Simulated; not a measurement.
# TbPd2Ga2, PBE +U: a self-consistent calculation at fixed positions

Program: an electronic-structure code (development build), plane waves with its own PAW datasets. The cell is a known structure type with other elements put in, at an estimated volume. It was generated, and needn't be a real material.

## Input

Lengths are in Å, energies in eV and positions fractional. Keys for the starting density, mixing and convergence are left out.

```yaml
crystal:
  lattice:
    - [0.0, 4.16977551, 0.0]
    - [4.16977551, 0.0, 0.0]
    - [2.08488726, 2.08488726, -4.99805982]
  atoms:
    - { symbol: Tb, position: [0.0, 0.0, 0.0] }
    - { symbol: Pd, position: [0.75, 0.25, 0.5] }
    - { symbol: Pd, position: [0.25, 0.75, 0.5] }
    - { symbol: Ga, position: [0.383, 0.383, 0.234] }
    - { symbol: Ga, position: [0.617, 0.617, 0.766] }
kpoints:
  mp_grid: { grid: [5, 5, 4], shift: [0.5, 0.5, 0.0] }
magnetization:
  spin_polarized: true
scf:
  occupations: { method: fermi_dirac }
hamiltonian:
  pseudopotentials: { kind: paw }
  xc: pbe
  hubbard:
    projectors: all-electron-ortho-atomic
    sites: [{ species: Tb, l: f, u_eff: 2.23 }]
basis:
  ecutwfc: 420
```

## Result

- Free energy: -31458.7992 eV per cell, -6291.7598 eV per atom (its zero depends on the PAW datasets)
- Energy extrapolated to zero smearing: -31458.7374 eV per cell
- Valence electrons: 81
- k-points at the start of the run: 51 (the crystal's symmetry wasn't imposed)
- Spin: collinear
- Total spin moment of the cell: about 6.2 μB

Electrons near each atom are the smooth valence density's integral over a sphere (radii in Å: Tb 1.40, Pd 1.40, Ga 1.40). The spheres may overlap, only waves up to 11 Å⁻¹ are summed, and the values aren't ionic charges. The spin moments are the program's own, from other spheres that don't overlap.

| Atom | Electrons | Spin moment, μB |
|---|---|---|
| Tb 1 | 16.66 | 6.02 |
| Pd 2 | 17.57 | 0.02 |
| Pd 3 | 17.57 | 0.02 |
| Ga 4 | 12.51 | 0.00 |
| Ga 5 | 12.51 | 0.00 |

Eigenvalues of the Hubbard occupation matrices (spin up; spin down):

- Tb 1 4f: 1.00 1.00 1.00 1.00 1.00 1.00 1.00; 0.01 0.01 0.01 0.02 0.03 0.04 0.99

Long-wave Fourier components of the smooth valence density, as its integral over the cell times exp(-iG·r), in electrons:

| h k l | d, Å | Re | Im |
|---|---|---|---|
| 0 0 1 | 4.998 | -12.9 | 0.00 |
| 0 1 0 | 3.848 | -1.67 | 0.00 |
| 1 0 0 | 3.848 | -1.67 | 0.00 |
| 0 1 1 | 3.848 | -1.67 | 0.00 |
| 1 0 1 | 3.848 | -1.67 | 0.00 |
| 1 -1 0 | 2.949 | 6.31 | 0.00 |
| 1 1 1 | 2.949 | 6.30 | 0.00 |
| 0 1 -1 | 2.603 | 20.0 | 0.00 |
| 1 0 -1 | 2.603 | 20.0 | 0.00 |
| 0 1 2 | 2.603 | 20.0 | 0.00 |
| 1 0 2 | 2.603 | 20.0 | 0.00 |
| 1 1 0 | 2.539 | 31.5 | 0.00 |
| 1 -1 1 | 2.539 | 31.5 | 0.00 |
| 1 -1 -1 | 2.539 | 31.5 | 0.00 |

This state isn't known to be the ground state. An open f shell has many self-consistent states, and a run often ends in a higher one.
